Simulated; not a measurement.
# Re2S8K4Nb2, RPBE: a self-consistent calculation at fixed positions

Program: an electronic-structure code (development build), plane waves with its own PAW datasets. The cell is a known structure type with other elements put in, at an estimated volume. It was generated, and needn't be a real material.

## Input

Lengths are in Å, energies in eV and positions fractional. Keys for the starting density, mixing and convergence are left out.

```yaml
crystal:
  lattice:
    - [-5.533994, 0.0, 0.0]
    - [2.766997, 0.0, 11.4574]
    - [2.766997, 6.506035, 0.0]
  atoms:
    - { symbol: Re, position: [0.625, 0.25, 0.25] }
    - { symbol: Re, position: [0.375, 0.75, 0.75] }
    - { symbol: S, position: [0.31896, 0.36206, 0.04806] }
    - { symbol: S, position: [0.0431, 0.36206, 0.45194] }
    - { symbol: S, position: [0.40884, 0.13794, 0.45194] }
    - { symbol: S, position: [0.7291, 0.13794, 0.04806] }
    - { symbol: S, position: [0.68104, 0.63794, 0.95194] }
    - { symbol: S, position: [0.9569, 0.63794, 0.54806] }
    - { symbol: S, position: [0.59116, 0.86206, 0.54806] }
    - { symbol: S, position: [0.2709, 0.86206, 0.95194] }
    - { symbol: K, position: [0.30346, 0.60692, 0.25] }
    - { symbol: K, position: [0.94654, 0.89308, 0.25] }
    - { symbol: K, position: [0.69654, 0.39308, 0.75] }
    - { symbol: K, position: [0.05346, 0.10692, 0.75] }
    - { symbol: Nb, position: [0.125, 0.25, 0.25] }
    - { symbol: Nb, position: [0.875, 0.75, 0.75] }
kpoints:
  mp_grid: { grid: [4, 2, 3], shift: [0.0, 0.5, 0.0] }
magnetization:
  spin_polarized: false
scf:
  occupations: { method: cold, width: 0.0365 }
  lower_state_search: "off"
hamiltonian:
  pseudopotentials: { kind: paw }
  xc: rpbe
basis:
  ecutwfc: 420
```

## Result

- Free energy: -44304.8668 eV per cell, -2769.0542 eV per atom (its zero depends on the PAW datasets)
- Energy extrapolated to zero smearing: -44304.8662 eV per cell
- Valence electrons: 140
- k-points at the start of the run: 12
- Spin: not polarised

Electrons near each atom are the smooth valence density's integral over a sphere (radii in Å: Re 1.40, S 1.32, K 1.40, Nb 1.40). The spheres may overlap, only waves up to 11 Å⁻¹ are summed, and the values aren't ionic charges.

| Atom | Electrons |
|---|---|
| Re 1 | 13.88 |
| Re 2 | 13.88 |
| S 3 | 5.55 |
| S 4 | 5.55 |
| S 5 | 5.55 |
| S 6 | 5.55 |
| S 7 | 5.55 |
| S 8 | 5.55 |
| S 9 | 5.55 |
| S 10 | 5.55 |
| K 11 | 7.82 |
| K 12 | 7.82 |
| K 13 | 7.82 |
| K 14 | 7.82 |
| Nb 15 | 12.04 |
| Nb 16 | 12.04 |

Long-wave Fourier components of the smooth valence density, as its integral over the cell times exp(-iG·r), in electrons:

| h k l | d, Å | Re | Im |
|---|---|---|---|
| 0 2 0 | 5.729 | -46.1 | 0.00 |
| 0 1 1 | 5.657 | -36.7 | 0.00 |
| 0 1 -1 | 5.657 | 36.7 | 0.00 |
| 1 0 0 | 4.971 | 1.99 | 0.00 |
| 1 0 -1 | 4.971 | 1.99 | 0.00 |
| 1 -1 0 | 4.971 | 1.99 | 0.00 |
| 1 -1 -1 | 4.971 | -1.99 | 0.00 |
| 1 1 0 | 4.237 | 7.67 | 0.00 |
| 1 1 -1 | 4.237 | -7.67 | 0.00 |
| 1 -2 0 | 4.237 | 7.67 | 0.00 |
| 1 -2 -1 | 4.237 | 7.67 | 0.00 |
| 1 2 0 | 3.407 | 0.48 | 0.00 |
| 1 2 -1 | 3.407 | 0.47 | 0.00 |
| 1 -3 0 | 3.407 | 0.48 | 0.00 |

This state isn't known to be the ground state.
